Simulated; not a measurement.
# N4H8Cl2, PBE: a self-consistent calculation at fixed positions

Program: an electronic-structure code (development build), plane waves with its own PAW datasets. The cell is a crystal's, with a point defect. It was generated, and needn't be a real material.

## Input

Lengths are in Å, energies in eV and positions fractional. Keys for the starting density, mixing and convergence are left out.

```yaml
crystal:
  lattice:
    - [4.448051, 3.927648, 0.003616]
    - [4.444283, -3.923377, -0.006283]
    - [1.123969, -0.00457, -4.047536]
  atoms:
    - { symbol: "N", position: [0.24579, 0.848176, 0.60996] }
    - { symbol: "N", position: [0.15161, 0.750162, 0.384031] }
    - { symbol: "N", position: [0.752731, 0.152285, 0.38928] }
    - { symbol: "N", position: [0.848947, 0.24605, 0.613114] }
    - { symbol: H, position: [0.328788, 0.988882, 0.47713] }
    - { symbol: H, position: [0.009969, 0.669735, 0.521663] }
    - { symbol: H, position: [0.670512, 0.011714, 0.521019] }
    - { symbol: H, position: [0.987234, 0.329028, 0.476702] }
    - { symbol: Cl, position: [0.27981, 0.282109, 0.997237] }
    - { symbol: Cl, position: [0.718588, 0.717485, 0.000685] }
    - { symbol: H, position: [0.369294, 0.729099, 0.699358] }
    - { symbol: H, position: [0.271915, 0.631501, 0.29224] }
    - { symbol: H, position: [0.631985, 0.270979, 0.298483] }
    - { symbol: H, position: [0.730779, 0.366333, 0.696654] }
kpoints:
  mp_grid: { grid: [3, 3, 5], shift: [0.0, 0.5, 0.5] }
magnetization:
  spin_polarized: false
scf:
  occupations: { method: fermi_dirac }
  lower_state_search: "off"
hamiltonian:
  pseudopotentials: { kind: paw }
  xc: pbe
basis:
  ecutwfc: 420
```

## Result

- Free energy: -3821.0301 eV per cell, -272.9307 eV per atom (its zero depends on the PAW datasets)
- Energy extrapolated to zero smearing: -3820.8859 eV per cell
- Valence electrons: 42
- k-points at the start of the run: 23
- Spin: not polarised

Electrons near each atom are the smooth valence density's integral over a sphere (radii in Å: N 1.02, H 0.66, Cl 1.28). The spheres may overlap, only waves up to 11 Å⁻¹ are summed, and the values aren't ionic charges.

| Atom | Electrons |
|---|---|
| N 1 | 5.39 |
| N 2 | 5.39 |
| N 3 | 5.43 |
| N 4 | 5.44 |
| H 5 | 0.94 |
| H 6 | 0.93 |
| H 7 | 0.95 |
| H 8 | 0.95 |
| Cl 9 | 6.08 |
| Cl 10 | 6.08 |
| H 11 | 0.94 |
| H 12 | 0.96 |
| H 13 | 0.96 |
| H 14 | 0.99 |

Long-wave Fourier components of the smooth valence density, as its integral over the cell times exp(-iG·r), in electrons:

| h k l | d, Å | Re | Im |
|---|---|---|---|
| 1 0 0 | 5.793 | 2.83 | 0.00 |
| 0 1 0 | 5.784 | 2.59 | -0.03 |
| 1 1 0 | 4.284 | 5.47 | 0.01 |
| 0 0 1 | 4.047 | -5.76 | -0.03 |
| 1 -1 0 | 3.925 | -6.36 | 0.10 |
| 0 1 1 | 3.643 | -4.74 | 0.13 |
| 1 0 1 | 3.638 | -4.90 | -0.07 |
| 1 1 1 | 3.437 | -9.81 | -0.10 |
| 1 0 -1 | 3.069 | -5.10 | -0.07 |
| 0 1 -1 | 3.063 | -5.41 | 0.02 |
| 2 0 0 | 2.896 | -15.4 | -0.08 |
| 0 2 0 | 2.892 | -15.4 | -0.17 |
| 1 -1 -1 | 2.821 | 15.7 | -0.14 |
| 1 -1 1 | 2.814 | 15.5 | 0.13 |

This state isn't known to be the ground state.
